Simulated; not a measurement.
# ZnLa, a composed functional: a self-consistent calculation at fixed positions

Program: an electronic-structure code (development build), plane waves with its own PAW datasets. The cell is a known structure type with other elements put in, at an estimated volume. It was generated, and needn't be a real material.

## Input

Lengths are in Å, energies in eV and positions fractional. Keys for the starting density, mixing and convergence are left out.

```yaml
crystal:
  lattice:
    - [3.573673, 0.0, 0.0]
    - [0.0, 3.573673, 0.0]
    - [0.0, 0.0, 3.573673]
  atoms:
    - { symbol: Zn, position: [0.0, 0.0, 0.0] }
    - { symbol: La, position: [0.5, 0.5, 0.5] }
kpoints:
  mp_grid: { grid: [3, 3, 3], shift: [0, 0, 0] }
magnetization:
  spin_polarized: false
scf:
  occupations: { method: fermi_dirac }
hamiltonian:
  pseudopotentials: { kind: paw }
  xc:
    exchange: hjs_pbesol
    correlation: pbesol
    exx: { coeff: 0.345, omega: 0.176 }
basis:
  ecutwfc: 420
```

## Result

The hybrid ran on the mesh above. Its free energy and density were then corrected to a 5×5×5 mesh, by adding the change that a PBEsol run showed between the two meshes.

- Free energy: -9496.5598 eV per cell, -4748.2799 eV per atom (its zero depends on the PAW datasets)
- Valence electrons: 23
- k-points at the start of the run: 4
- Spin: not polarised

Electrons near each atom are the smooth valence density's integral over a sphere (radii in Å: Zn 1.40, La 1.40). The spheres may overlap, only waves up to 11 Å⁻¹ are summed, and the values aren't ionic charges.

| Atom | Electrons |
|---|---|
| Zn 1 | 11.32 |
| La 2 | 8.37 |

Long-wave Fourier components of the smooth valence density, as its integral over the cell times exp(-iG·r), in electrons:

| h k l | d, Å | Re | Im |
|---|---|---|---|
| 0 0 1 | 3.574 | 4.09 | 0.00 |
| 0 1 0 | 3.574 | 4.09 | 0.00 |
| 1 0 0 | 3.574 | 4.09 | 0.00 |
| 0 1 1 | 2.527 | 10.4 | 0.00 |
| 0 1 -1 | 2.527 | 10.4 | 0.00 |
| 1 0 1 | 2.527 | 10.4 | 0.00 |
| 1 0 -1 | 2.527 | 10.4 | 0.00 |
| 1 1 0 | 2.527 | 10.4 | 0.00 |
| 1 -1 0 | 2.527 | 10.4 | 0.00 |
| 1 1 1 | 2.063 | 4.92 | 0.00 |
| 1 1 -1 | 2.063 | 4.92 | 0.00 |
| 1 -1 1 | 2.063 | 4.92 | 0.00 |
| 1 -1 -1 | 2.063 | 4.92 | 0.00 |
| 0 0 2 | 1.787 | 6.65 | 0.00 |

This state isn't known to be the ground state.
